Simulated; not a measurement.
# Ba3Cd2Sb3S, PBE: a self-consistent calculation at fixed positions

Program: an electronic-structure code (development build), plane waves with its own PAW datasets. The cell is a crystal's, with a point defect. It was generated, and needn't be a real material.

## Input

Lengths are in Å, energies in eV and positions fractional. Keys for the starting density, mixing and convergence are left out.

```yaml
crystal:
  lattice:
    - [0.062806, 4.714964, 0.03478]
    - [8.576861, -2.242419, 0.114001]
    - [2.69939, -0.013344, -6.909623]
  atoms:
    - { symbol: Ba, position: [0.134391, 0.281505, 0.419482] }
    - { symbol: Ba, position: [0.854548, 0.708745, 0.589725] }
    - { symbol: Ba, position: [0.004165, 0.008655, 0.995865] }
    - { symbol: Cd, position: [0.34575, 0.660921, 0.96948] }
    - { symbol: Cd, position: [0.674661, 0.33515, 0.032414] }
    - { symbol: Sb, position: [0.206292, 0.410919, 0.799805] }
    - { symbol: Sb, position: [0.792576, 0.596395, 0.189884] }
    - { symbol: Sb, position: [0.504386, 0.998408, 0.680804] }
    - { symbol: S, position: [0.498886, 0.001459, 0.317038] }
kpoints:
  mp_grid: { grid: [4, 3, 3], shift: [0.5, 0.5, 0.0] }
magnetization:
  spin_polarized: false
scf:
  occupations: { method: cold, width: 0.1511 }
  lower_state_search: "off"
hamiltonian:
  pseudopotentials: { kind: paw }
  xc: pbe
total_charge: -2
basis:
  ecutwfc: 420
```

## Result

- Free energy: -54699.2829 eV per cell, -6077.6981 eV per atom (its zero depends on the PAW datasets)
- Energy extrapolated to zero smearing: -54699.2828 eV per cell
- Valence electrons: 123
- k-points at the start of the run: 18
- Spin: not polarised

Electrons near each atom are the smooth valence density's integral over a sphere (radii in Å: Ba 1.40, Cd 1.40, Sb 1.40, S 1.32). The spheres may overlap, only waves up to 11 Å⁻¹ are summed, and the values aren't ionic charges.

| Atom | Electrons |
|---|---|
| Ba 1 | 7.46 |
| Ba 2 | 7.45 |
| Ba 3 | 7.49 |
| Cd 4 | 18.90 |
| Cd 5 | 18.86 |
| Sb 6 | 13.34 |
| Sb 7 | 13.33 |
| Sb 8 | 13.28 |
| S 9 | 5.28 |

Long-wave Fourier components of the smooth valence density, as its integral over the cell times exp(-iG·r), in electrons:

| h k l | d, Å | Re | Im |
|---|---|---|---|
| 0 1 0 | 8.063 | -18.7 | -0.19 |
| 0 0 1 | 6.949 | 31.7 | 8.15 |
| 0 1 1 | 6.509 | -23.1 | 7.01 |
| 1 0 0 | 4.561 | -13.2 | 1.51 |
| 0 1 -1 | 4.537 | -22.3 | -5.97 |
| 1 -1 0 | 4.488 | -11.2 | 1.93 |
| 0 2 1 | 4.179 | -15.5 | 6.44 |
| 0 2 0 | 4.032 | 4.93 | -1.73 |
| 1 -1 -1 | 3.976 | 15.1 | 6.34 |
| 1 0 1 | 3.972 | 12.6 | -4.96 |
| 0 1 2 | 3.695 | -1.13 | -4.76 |
| 1 0 -1 | 3.672 | -28.0 | 7.34 |
| 1 1 0 | 3.598 | -2.77 | -1.97 |
| 1 -1 1 | 3.593 | -26.3 | -5.31 |

This state isn't known to be the ground state.
